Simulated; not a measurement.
# Ba2S6Ta2, a composed functional: a self-consistent calculation at fixed positions

Program: an electronic-structure code (development build), plane waves with its own PAW datasets. The cell matches entry 4343774 of the Crystallography Open Database, at 0.997 times its volume per atom.

## Input

Lengths are in Å, energies in eV and positions fractional. Keys for the starting density, mixing and convergence are left out.

```yaml
crystal:
  lattice:
    - [6.839349, 0.0, 0.0]
    - [-3.419674, 5.92305, 0.0]
    - [0.0, 0.0, 5.738419]
  atoms:
    - { symbol: Ba, position: [0.3333, 0.6667, 0.75] }
    - { symbol: Ba, position: [0.6666, 0.3333, 0.25] }
    - { symbol: S, position: [0.1686, 0.3372, 0.25] }
    - { symbol: S, position: [0.8314, 0.1686, 0.75] }
    - { symbol: S, position: [0.6628, 0.8314, 0.25] }
    - { symbol: S, position: [0.8314, 0.6628, 0.75] }
    - { symbol: S, position: [0.1686, 0.8314, 0.25] }
    - { symbol: S, position: [0.3372, 0.1686, 0.75] }
    - { symbol: Ta, position: [0.0, 0.0, 0.0] }
    - { symbol: Ta, position: [0.0, 0.0, 0.5] }
kpoints:
  mp_grid: { grid: [2, 2, 2], shift: [0, 0, 0] }
magnetization:
  spin_polarized: false
scf:
  occupations: { method: fermi_dirac }
hamiltonian:
  pseudopotentials: { kind: paw }
  xc:
    exchange: hjs_pbesol
    correlation: pbesol
    exx: { coeff: 0.326, omega: 0.223 }
basis:
  ecutwfc: 420
```

## Result

The hybrid ran on the mesh above. Its free energy and density were then corrected to a 3×3×3 mesh, by adding the change that a PBEsol run showed between the two meshes.

- Free energy: -36867.5939 eV per cell, -3686.7594 eV per atom (its zero depends on the PAW datasets)
- Valence electrons: 82
- k-points at the start of the run: 6
- Spin: not polarised

Electrons near each atom are the smooth valence density's integral over a sphere (radii in Å: Ba 1.40, S 1.32, Ta 1.40). The spheres may overlap, only waves up to 11 Å⁻¹ are summed, and the values aren't ionic charges.

| Atom | Electrons |
|---|---|
| Ba 1 | 7.28 |
| Ba 2 | 7.28 |
| S 3 | 5.48 |
| S 4 | 5.48 |
| S 5 | 5.48 |
| S 6 | 5.48 |
| S 7 | 5.48 |
| S 8 | 5.48 |
| Ta 9 | 11.32 |
| Ta 10 | 11.32 |

Long-wave Fourier components of the smooth valence density, as its integral over the cell times exp(-iG·r), in electrons:

| h k l | d, Å | Re | Im |
|---|---|---|---|
| 0 1 0 | 5.923 | 18.5 | 0.00 |
| 1 0 0 | 5.923 | 18.5 | 0.00 |
| 1 -1 0 | 5.923 | 18.5 | 0.00 |
| 0 1 1 | 4.121 | -2.12 | 0.00 |
| 0 1 -1 | 4.121 | 2.12 | 0.00 |
| 1 0 1 | 4.121 | 2.12 | 0.00 |
| 1 0 -1 | 4.121 | -2.12 | 0.00 |
| 1 -1 1 | 4.121 | -2.12 | 0.00 |
| 1 -1 -1 | 4.121 | 2.12 | 0.00 |
| 1 1 0 | 3.420 | 16.7 | 0.00 |
| 1 -2 0 | 3.420 | 16.7 | 0.00 |
| 2 -1 0 | 3.420 | 16.7 | 0.01 |
| 0 2 0 | 2.962 | 1.71 | 0.00 |
| 2 0 0 | 2.962 | 1.71 | 0.00 |

This state isn't known to be the ground state.
